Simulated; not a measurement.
# Cu4Ag4Se4, a composed functional: a self-consistent calculation at fixed positions

Program: an electronic-structure code (development build), plane waves with its own PAW datasets. The cell is strained, with displaced atoms. It was generated, and needn't be a real material.

## Input

Lengths are in Å, energies in eV and positions fractional. Keys for the starting density, mixing and convergence are left out.

```yaml
crystal:
  lattice:
    - [4.091913, 4.108727, 0.054945]
    - [-4.057378, 4.073895, -0.014439]
    - [0.053326, 0.031399, 6.418086]
  atoms:
    - { symbol: Cu, position: [0.500037, 0.246621, 0.1002] }
    - { symbol: Cu, position: [0.006896, 0.743037, 0.09808] }
    - { symbol: Cu, position: [0.999475, 0.24086, 0.89346] }
    - { symbol: Cu, position: [0.498853, 0.738043, 0.897931] }
    - { symbol: Ag, position: [0.243622, 0.998383, 0.450273] }
    - { symbol: Ag, position: [0.754857, 0.489654, 0.442818] }
    - { symbol: Ag, position: [0.743832, 0.002573, 0.548074] }
    - { symbol: Ag, position: [0.249074, 0.513295, 0.554244] }
    - { symbol: Se, position: [0.257437, 0.996057, 0.877359] }
    - { symbol: Se, position: [0.747483, 0.485935, 0.869216] }
    - { symbol: Se, position: [0.786875, 0.002266, 0.133783] }
    - { symbol: Se, position: [0.2315, 0.502595, 0.131135] }
kpoints:
  mp_grid: { grid: [3, 3, 3], shift: [0.0, 0.0, 0.0] }
magnetization:
  spin_polarized: false
scf:
  occupations: { method: fermi_dirac }
  lower_state_search: "off"
hamiltonian:
  pseudopotentials: { kind: paw }
  xc: { exchange: { slater: 0.82, rpbe: 0.18 }, correlation: lda }
basis:
  ecutwfc: 420
```

## Result

- Free energy: -77890.3004 eV per cell, -6490.8584 eV per atom (its zero depends on the PAW datasets)
- Energy extrapolated to zero smearing: -77890.2196 eV per cell
- Valence electrons: 216
- k-points at the start of the run: 14
- Spin: not polarised

Electrons near each atom are the smooth valence density's integral over a sphere (radii in Å: Cu 1.40, Ag 1.40, Se 1.40). The spheres may overlap, only waves up to 11 Å⁻¹ are summed, and the values aren't ionic charges.

| Atom | Electrons |
|---|---|
| Cu 1 | 19.09 |
| Cu 2 | 19.92 |
| Cu 3 | 19.49 |
| Cu 4 | 19.37 |
| Ag 5 | 17.92 |
| Ag 6 | 17.92 |
| Ag 7 | 17.94 |
| Ag 8 | 17.92 |
| Se 9 | 15.71 |
| Se 10 | 15.72 |
| Se 11 | 15.71 |
| Se 12 | 15.87 |

Long-wave Fourier components of the smooth valence density, as the integral over the cell of the density times exp(-iG·r), in electrons:

| h k l | d, Å | Re | Im |
|---|---|---|---|
| 0 0 1 | 6.417 | 31.7 | -0.28 |
| 1 0 0 | 5.798 | 4.63 | -1.10 |
| 0 1 0 | 5.750 | -0.56 | -0.70 |
| 1 0 1 | 4.343 | 2.09 | -5.27 |
| 0 1 -1 | 4.293 | -0.88 | 0.08 |
| 0 1 1 | 4.272 | -0.54 | -0.74 |
| 1 0 -1 | 4.262 | 1.38 | 2.50 |
| 1 1 0 | 4.091 | 6.97 | -0.32 |
| 1 -1 0 | 4.074 | -3.70 | -0.35 |
| 1 -1 1 | 3.466 | -18.0 | -1.71 |
| 1 1 1 | 3.465 | 54.4 | 0.57 |
| 1 1 -1 | 3.434 | -51.4 | -1.15 |
| 1 -1 -1 | 3.414 | 22.6 | -1.39 |
| 0 0 2 | 3.209 | 56.4 | 1.20 |

This state isn't known to be the ground state.
